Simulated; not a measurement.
# Sr2CaTeO6, PBE: a self-consistent calculation at fixed positions

Program: an electronic-structure code (development build), plane waves with its own PAW datasets. The cell is a known structure type with other elements put in, then strained and with its atoms displaced. It was generated, and needn't be a real material.

## Input

Lengths are in Å, energies in eV and positions fractional. Keys for the starting density, mixing and convergence are left out.

```yaml
crystal:
  lattice:
    - [0.009811, 4.227286, 4.229583]
    - [4.226178, 0.015803, 4.223592]
    - [4.230268, 4.225384, 0.011713]
  atoms:
    - { symbol: Sr, position: [0.252248, 0.255925, 0.250757] }
    - { symbol: Sr, position: [0.747207, 0.746309, 0.756532] }
    - { symbol: Ca, position: [0.003223, 0.002711, 0.997209] }
    - { symbol: Te, position: [0.50147, 0.51015, 0.490176] }
    - { symbol: O, position: [0.736097, 0.266714, 0.258792] }
    - { symbol: O, position: [0.277013, 0.726436, 0.270937] }
    - { symbol: O, position: [0.260112, 0.739788, 0.720502] }
    - { symbol: O, position: [0.733855, 0.260217, 0.7368] }
    - { symbol: O, position: [0.263528, 0.274868, 0.721056] }
    - { symbol: O, position: [0.732404, 0.728642, 0.272408] }
kpoints:
  mp_grid: { grid: [4, 4, 4], shift: [0.0, 0.5, 0.0] }
magnetization:
  spin_polarized: false
scf:
  occupations: { method: fermi_dirac }
  lower_state_search: "off"
hamiltonian:
  pseudopotentials: { kind: paw }
  xc: pbe
basis:
  ecutwfc: 420
```

## Result

- Free energy: -19297.8915 eV per cell, -1929.7891 eV per atom (its zero depends on the PAW datasets)
- Energy extrapolated to zero smearing: -19297.8915 eV per cell
- Valence electrons: 82
- k-points at the start of the run: 32
- Spin: not polarised

Electrons near each atom are the smooth valence density's integral over a sphere (radii in Å: Sr 1.40, Ca 1.40, Te 1.40, O 0.95). The spheres may overlap, only waves up to 11 Å⁻¹ are summed, and the values aren't ionic charges.

| Atom | Electrons |
|---|---|
| Sr 1 | 7.92 |
| Sr 2 | 7.92 |
| Ca 3 | 8.78 |
| Te 4 | 15.18 |
| O 5 | 5.68 |
| O 6 | 5.76 |
| O 7 | 5.71 |
| O 8 | 5.67 |
| O 9 | 5.68 |
| O 10 | 5.74 |

Long-wave Fourier components of the smooth valence density, as its integral over the cell times exp(-iG·r), in electrons:

| h k l | d, Å | Re | Im |
|---|---|---|---|
| 1 1 1 | 4.888 | -8.11 | -0.12 |
| 1 0 0 | 4.873 | -8.28 | -0.01 |
| 0 0 1 | 4.870 | -8.67 | -0.69 |
| 0 1 0 | 4.864 | -8.75 | 0.59 |
| 0 1 1 | 4.223 | 16.8 | 0.19 |
| 1 1 0 | 4.221 | 16.8 | -1.06 |
| 1 0 1 | 4.218 | 16.8 | 2.64 |
| 2 1 1 | 2.990 | 15.3 | 0.08 |
| 1 1 2 | 2.990 | 15.4 | -0.36 |
| 1 2 1 | 2.987 | 15.2 | -1.41 |
| 1 0 -1 | 2.983 | 15.2 | -0.18 |
| 1 -1 0 | 2.980 | 15.1 | 1.15 |
| 0 1 -1 | 2.977 | 15.3 | -2.27 |
| 1 2 2 | 2.550 | -2.33 | 0.27 |

This state isn't known to be the ground state.
